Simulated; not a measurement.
# Th2H4, r2SCAN: a self-consistent calculation at fixed positions

Program: an electronic-structure code (development build), plane waves with its own PAW datasets. The cell is strained, with displaced atoms. It was generated, and needn't be a real material.

## Input

Lengths are in Å, energies in eV and positions fractional. Keys for the starting density, mixing and convergence are left out.

```yaml
crystal:
  lattice:
    - [-4.050187, -0.076196, 4.974809]
    - [2.106154, -2.128307, 2.584532]
    - [2.051531, 1.942865, 2.4779]
  atoms:
    - { symbol: Th, position: [0.981583, 0.922715, 0.019879] }
    - { symbol: Th, position: [0.495816, 0.416059, 0.531907] }
    - { symbol: H, position: [0.127261, 0.666933, 0.579215] }
    - { symbol: H, position: [0.61918, 0.102929, 0.159432] }
    - { symbol: H, position: [0.376914, 0.870101, 0.877956] }
    - { symbol: H, position: [0.865702, 0.397751, 0.339733] }
kpoints:
  mp_grid: { grid: [3, 5, 5], shift: [0.0, 0.0, 0.5] }
magnetization:
  spin_polarized: false
scf:
  occupations: { method: fermi_dirac }
  lower_state_search: "off"
hamiltonian:
  pseudopotentials: { kind: paw }
  xc: r2scan
basis:
  ecutwfc: 500
```

## Result

- Free energy: -26555.5816 eV per cell, -4425.9303 eV per atom (its zero depends on the PAW datasets)
- Energy extrapolated to zero smearing: -26555.5527 eV per cell
- Valence electrons: 28
- k-points at the start of the run: 38
- Spin: not polarised

Electrons near each atom are the smooth valence density's integral over a sphere (radii in Å: Th 1.40, H 0.66). The spheres may overlap, only waves up to 11 Å⁻¹ are summed, and the values aren't ionic charges.

| Atom | Electrons |
|---|---|
| Th 1 | 8.53 |
| Th 2 | 8.51 |
| H 3 | 0.71 |
| H 4 | 0.72 |
| H 5 | 0.70 |
| H 6 | 0.72 |

Long-wave Fourier components of the smooth valence density, as its integral over the cell times exp(-iG·r), in electrons:

| h k l | d, Å | Re | Im |
|---|---|---|---|
| 1 0 0 | 6.287 | -0.13 | 0.82 |
| 0 1 0 | 3.520 | 0.24 | 0.16 |
| 0 0 1 | 3.354 | -0.07 | -0.08 |
| 1 1 0 | 3.241 | 7.22 | 4.71 |
| 0 1 1 | 3.207 | 7.82 | 2.85 |
| 2 0 0 | 3.143 | 7.94 | 1.11 |
| 1 1 1 | 3.117 | -0.24 | 0.34 |
| 1 0 1 | 3.081 | 7.78 | -0.76 |
| 1 -1 0 | 2.926 | 3.72 | -3.33 |
| 1 0 -1 | 2.851 | 3.90 | 1.76 |
| 1 -1 -1 | 2.652 | 0.13 | 0.10 |
| 2 1 1 | 2.506 | 1.90 | 2.29 |
| 2 1 0 | 2.498 | 0.01 | 0.02 |
| 2 0 1 | 2.408 | -0.04 | 0.92 |

This state isn't known to be the ground state.
